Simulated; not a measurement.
# F12Sb2Mn, a composed functional: a self-consistent calculation at fixed positions

Program: an electronic-structure code (development build), plane waves with its own PAW datasets. The cell is strained, with displaced atoms. It was generated, and needn't be a real material.

## Input

Lengths are in Å, energies in eV and positions fractional. Keys for the starting density, mixing and convergence are left out.

```yaml
crystal:
  lattice:
    - [5.349177, -0.013716, -0.067534]
    - [2.6329, 4.771644, 0.099999]
    - [0.01542, 2.8449, 8.470273]
  atoms:
    - { symbol: F, position: [0.958355, 0.236227, 0.570252] }
    - { symbol: F, position: [0.043505, 0.754144, 0.43151] }
    - { symbol: F, position: [0.971741, 0.241319, 0.861402] }
    - { symbol: F, position: [0.028895, 0.764794, 0.136648] }
    - { symbol: Sb, position: [0.235967, 0.991243, 0.766743] }
    - { symbol: Sb, position: [0.769101, 0.008522, 0.241243] }
    - { symbol: F, position: [0.521395, 0.76816, 0.932623] }
    - { symbol: F, position: [0.477909, 0.221384, 0.071038] }
    - { symbol: Mn, position: [0.504583, 0.496172, 0.49555] }
    - { symbol: F, position: [0.476692, 0.774434, 0.629748] }
    - { symbol: F, position: [0.535669, 0.217773, 0.366898] }
    - { symbol: F, position: [0.040368, 0.769291, 0.787293] }
    - { symbol: F, position: [0.942479, 0.245716, 0.203792] }
    - { symbol: F, position: [0.416726, 0.224356, 0.69248] }
    - { symbol: F, position: [0.585342, 0.766843, 0.310386] }
kpoints:
  mp_grid: { grid: [4, 4, 2], shift: [0.5, 0.0, 0.5] }
magnetization:
  spin_polarized: false
scf:
  occupations: { method: fermi_dirac }
  lower_state_search: "off"
hamiltonian:
  pseudopotentials: { kind: paw }
  xc: { exchange: { rpw86: 0.54, slater: 0.46 }, correlation: lda }
basis:
  ecutwfc: 420
```

## Result

- Free energy: -26570.1801 eV per cell, -1771.3453 eV per atom (its zero depends on the PAW datasets)
- Energy extrapolated to zero smearing: -26570.0437 eV per cell
- Valence electrons: 129
- k-points at the start of the run: 16
- Spin: not polarised

Electrons near each atom are the smooth valence density's integral over a sphere (radii in Å: F 0.96, Sb 1.40, Mn 1.40). The spheres may overlap, only waves up to 11 Å⁻¹ are summed, and the values aren't ionic charges.

| Atom | Electrons |
|---|---|
| F 1 | 6.75 |
| F 2 | 6.76 |
| F 3 | 6.73 |
| F 4 | 6.71 |
| Sb 5 | 14.44 |
| Sb 6 | 14.49 |
| F 7 | 6.79 |
| F 8 | 6.76 |
| Mn 9 | 14.12 |
| F 10 | 6.71 |
| F 11 | 6.77 |
| F 12 | 6.70 |
| F 13 | 6.72 |
| F 14 | 6.74 |
| F 15 | 6.74 |

Long-wave Fourier components of the smooth valence density, as the integral over the cell of the density times exp(-iG·r), in electrons:

| h k l | d, Å | Re | Im |
|---|---|---|---|
| 0 0 1 | 8.387 | -13.5 | -0.40 |
| 0 1 1 | 4.685 | 12.6 | 0.58 |
| 1 0 0 | 4.612 | -9.00 | 1.41 |
| 1 1 0 | 4.578 | 16.4 | -0.35 |
| 0 1 0 | 4.487 | 18.0 | -0.14 |
| 1 0 -1 | 4.396 | -15.4 | -1.46 |
| 1 1 1 | 4.340 | 16.6 | -1.65 |
| 0 0 2 | 4.194 | -15.9 | 0.91 |
| 0 1 2 | 3.783 | -40.7 | 0.09 |
| 1 0 1 | 3.760 | 39.6 | -0.44 |
| 1 1 -1 | 3.760 | -39.3 | 0.11 |
| 0 1 -1 | 3.488 | 13.4 | -0.87 |
| 1 0 -2 | 3.432 | -14.0 | 0.60 |
| 1 1 2 | 3.392 | 12.7 | -0.16 |

This state isn't known to be the ground state. Spin polarisation was switched off, and a magnetic state may lie much lower.
